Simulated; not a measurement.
# Ni2LaSi2, PBE: a self-consistent calculation at fixed positions

Program: an electronic-structure code (development build), plane waves with its own PAW datasets. The cell is strained, with displaced atoms. It was generated, and needn't be a real material.

## Input

Lengths are in Å, energies in eV and positions fractional. Keys for the starting density, mixing and convergence are left out.

```yaml
crystal:
  lattice:
    - [-0.103644, 4.267693, 0.092432]
    - [4.196242, -0.103644, -0.109026]
    - [2.175148, 1.972786, -4.976562]
  atoms:
    - { symbol: Ni, position: [0.769333, 0.22134, 0.511748] }
    - { symbol: Ni, position: [0.253357, 0.769561, 0.490785] }
    - { symbol: La, position: [0.984404, 0.961218, 0.013394] }
    - { symbol: Si, position: [0.376908, 0.370489, 0.255686] }
    - { symbol: Si, position: [0.635382, 0.62699, 0.767063] }
kpoints:
  mp_grid: { grid: [5, 5, 4], shift: [0.5, 0.0, 0.5] }
magnetization:
  spin_polarized: false
scf:
  occupations: { method: fermi_dirac }
  lower_state_search: "off"
hamiltonian:
  pseudopotentials: { kind: paw }
  xc: pbe
basis:
  ecutwfc: 420
```

## Result

- Free energy: -19204.4683 eV per cell, -3840.8937 eV per atom (its zero depends on the PAW datasets)
- Energy extrapolated to zero smearing: -19204.4080 eV per cell
- Valence electrons: 55
- k-points at the start of the run: 50
- Spin: not polarised

Electrons near each atom are the smooth valence density's integral over a sphere (radii in Å: Ni 1.38, La 1.40, Si 1.40). The spheres may overlap, only waves up to 11 Å⁻¹ are summed, and the values aren't ionic charges.

| Atom | Electrons |
|---|---|
| Ni 1 | 17.66 |
| Ni 2 | 17.64 |
| La 3 | 8.24 |
| Si 4 | 3.54 |
| Si 5 | 3.49 |

Long-wave Fourier components of the smooth valence density, as its integral over the cell times exp(-iG·r), in electrons:

| h k l | d, Å | Re | Im |
|---|---|---|---|
| 0 0 1 | 4.960 | -24.7 | -0.38 |
| 1 0 0 | 3.976 | 4.72 | 0.59 |
| 0 1 1 | 3.930 | 0.30 | 1.08 |
| 1 0 1 | 3.857 | -0.57 | 0.68 |
| 0 1 0 | 3.791 | 7.49 | 1.48 |
| 1 -1 0 | 3.060 | -20.5 | 1.99 |
| 1 1 1 | 2.919 | -21.3 | 2.10 |
| 1 -1 -1 | 2.686 | 28.6 | -2.54 |
| 1 0 -1 | 2.667 | 4.55 | 0.58 |
| 0 1 2 | 2.661 | 4.54 | 0.13 |
| 1 0 2 | 2.561 | 8.13 | -0.72 |
| 0 1 -1 | 2.534 | -1.94 | 0.77 |
| 1 -1 1 | 2.530 | 26.5 | -3.22 |
| 1 1 2 | 2.523 | 27.6 | -1.02 |

This state isn't known to be the ground state.
